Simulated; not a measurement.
# As8Ag3CdNd4, PBE +U: a self-consistent calculation at fixed positions

Program: an electronic-structure code (development build), plane waves with its own PAW datasets. The cell is a crystal's, with a point defect. It was generated, and needn't be a real material.

## Input

Lengths are in Å, energies in eV and positions fractional. Keys for the starting density, mixing and convergence are left out.

```yaml
crystal:
  lattice:
    - [8.106865, -0.02588, -0.165531]
    - [-0.013067, 3.951731, 0.048607]
    - [3.836803, 0.113044, 10.334458]
  atoms:
    - { symbol: As, position: [0.03469, 0.273849, 0.179542] }
    - { symbol: As, position: [0.544701, 0.270217, 0.189244] }
    - { symbol: As, position: [0.436655, 0.762433, 0.812835] }
    - { symbol: As, position: [0.900726, 0.751008, 0.836718] }
    - { symbol: Ag, position: [0.110743, 0.744799, 0.999743] }
    - { symbol: Ag, position: [0.654419, 0.648745, 0.975794] }
    - { symbol: Ag, position: [0.383876, 0.256312, 0.00822] }
    - { symbol: Cd, position: [0.85859, 0.173738, 0.006977] }
    - { symbol: Nd, position: [0.229204, 0.222864, 0.74553], spin: 3.0 }
    - { symbol: Nd, position: [0.78754, 0.282355, 0.721585], spin: -3.0 }
    - { symbol: Nd, position: [0.226685, 0.838105, 0.244522], spin: 3.0 }
    - { symbol: Nd, position: [0.727868, 0.793087, 0.264416], spin: -3.0 }
    - { symbol: As, position: [0.387347, 0.717824, 0.492766] }
    - { symbol: As, position: [0.878787, 0.715199, 0.480539] }
    - { symbol: As, position: [0.121283, 0.236325, 0.496675] }
    - { symbol: As, position: [0.620925, 0.210218, 0.513629] }
kpoints:
  mp_grid: { grid: [3, 5, 2], shift: [0.0, 0.0, 0.0] }
magnetization:
  spin_polarized: true
scf:
  occupations: { method: fermi_dirac }
hamiltonian:
  pseudopotentials: { kind: paw }
  xc: pbe
  hubbard:
    sites: [{ species: Nd, l: f, u_eff: 6.45 }]
    projectors: all-electron-ortho-atomic
basis:
  ecutwfc: 420
```

## Result

- Free energy: -99203.0239 eV per cell, -6200.1890 eV per atom (its zero depends on the PAW datasets)
- Energy extrapolated to zero smearing: -99202.9692 eV per cell
- Valence electrons: 253
- k-points at the start of the run: 16
- Spin: collinear

Electrons near each atom are the smooth valence density's integral over a sphere (radii in Å: As 1.40, Ag 1.40, Cd 1.40, Nd 1.40). The spheres may overlap, only waves up to 11 Å⁻¹ are summed, and the values aren't ionic charges. The spin moments are the program's own, from other spheres that don't overlap.

| Atom | Electrons | Spin moment, μB |
|---|---|---|
| As 1 | 14.34 | 0.00 |
| As 2 | 14.29 | 0.00 |
| As 3 | 14.12 | -0.01 |
| As 4 | 14.88 | 0.00 |
| Ag 5 | 18.23 | 0.00 |
| Ag 6 | 18.61 | 0.00 |
| Ag 7 | 18.17 | 0.00 |
| Cd 8 | 19.11 | 0.00 |
| Nd 9 | 11.51 | 2.99 |
| Nd 10 | 11.64 | -2.95 |
| Nd 11 | 11.59 | 2.95 |
| Nd 12 | 11.61 | -2.97 |
| As 13 | 13.89 | -0.01 |
| As 14 | 13.97 | 0.01 |
| As 15 | 13.94 | -0.01 |
| As 16 | 13.94 | 0.01 |

Long-wave Fourier components of the smooth valence density, as its integral over the cell times exp(-iG·r), in electrons:

| h k l | d, Å | Re | Im |
|---|---|---|---|
| 0 0 1 | 10.408 | 37.4 | -1.41 |
| 1 0 0 | 7.657 | 4.73 | 9.80 |
| 1 0 1 | 7.447 | 1.05 | 3.33 |
| 1 0 -1 | 5.380 | 6.89 | 5.32 |
| 0 0 2 | 5.204 | 42.7 | 3.01 |
| 1 0 2 | 5.166 | -3.24 | 4.34 |
| 2 0 1 | 4.051 | -20.5 | -2.34 |
| 0 1 0 | 3.951 | 0.76 | -3.18 |
| 2 0 0 | 3.829 | -0.45 | 6.64 |
| 1 0 -2 | 3.766 | 8.00 | 4.98 |
| 0 1 1 | 3.724 | -12.9 | -3.46 |
| 2 0 2 | 3.724 | -11.4 | -3.29 |
| 0 1 -1 | 3.664 | 8.70 | 4.43 |
| 1 0 3 | 3.643 | -5.94 | -0.13 |

This state isn't known to be the ground state. An open f shell has many self-consistent states, and a run often ends in a higher one.
